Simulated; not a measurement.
# O2NaMn, HSE06: a self-consistent calculation at fixed positions

Program: an electronic-structure code (development build), plane waves with its own PAW datasets. The cell is strained, with displaced atoms. It was generated, and needn't be a real material.

## Input

Lengths are in Å, energies in eV and positions fractional. Keys for the starting density, mixing and convergence are left out.

```yaml
crystal:
  lattice:
    - [0.015651, 2.984386, 0.03942]
    - [2.833821, -1.476789, -0.051022]
    - [-0.508195, 1.415815, -5.29235]
  atoms:
    - { symbol: O, position: [0.278167, 0.751997, 0.207825] }
    - { symbol: O, position: [0.735293, 0.243917, 0.797882] }
    - { symbol: Na, position: [0.511149, 0.504716, 0.503386] }
    - { symbol: Mn, position: [0.982655, 0.994181, 0.99235], spin: 4.5 }
kpoints:
  mp_grid: { grid: [7, 6, 4], shift: [0, 0, 0] }
magnetization:
  spin_polarized: true
scf:
  occupations: { method: fermi_dirac }
hamiltonian:
  pseudopotentials: { kind: paw }
  xc: hse06
basis:
  ecutwfc: 420
```

## Result

- Free energy: -6521.2200 eV per cell, -1630.3050 eV per atom (its zero depends on the PAW datasets)
- Energy extrapolated to zero smearing: -6521.2200 eV per cell
- Valence electrons: 36
- k-points at the start of the run: 86
- Spin: collinear
- Total spin moment of the cell: about 4.0 μB

Electrons near each atom are the smooth valence density's integral over a sphere (radii in Å: O 0.95, Na 1.40, Mn 1.40). The spheres may overlap, only waves up to 11 Å⁻¹ are summed, and the values aren't ionic charges. The spin moments are the program's own, from other spheres that don't overlap.

| Atom | Electrons | Spin moment, μB |
|---|---|---|
| O 1 | 5.69 | 0.02 |
| O 2 | 5.74 | 0.04 |
| Na 3 | 8.50 | 0.00 |
| Mn 4 | 14.59 | 3.34 |

Long-wave Fourier components of the smooth valence density, as the integral over the cell of the density times exp(-iG·r), in electrons:

| h k l | d, Å | Re | Im |
|---|---|---|---|
| 0 0 1 | 5.316 | 8.07 | 0.70 |
| 0 1 0 | 2.831 | 3.53 | 0.55 |
| 0 0 2 | 2.658 | 8.71 | 0.90 |
| 1 0 0 | 2.609 | 1.92 | 1.51 |
| 0 1 -1 | 2.593 | 7.80 | -0.40 |
| 1 -1 1 | 2.563 | 1.55 | 1.59 |
| 1 -1 0 | 2.544 | 7.39 | 0.87 |
| 1 0 1 | 2.532 | 7.31 | 1.36 |
| 0 1 1 | 2.415 | 22.2 | 0.40 |
| 1 0 -1 | 2.190 | 20.1 | 0.06 |
| 1 -1 2 | 2.128 | 19.3 | 0.33 |
| 1 -1 -1 | 2.096 | -0.12 | 0.40 |
| 1 0 2 | 2.059 | -0.47 | 2.39 |
| 0 1 -2 | 2.026 | -1.19 | -0.69 |

This state isn't known to be the ground state.
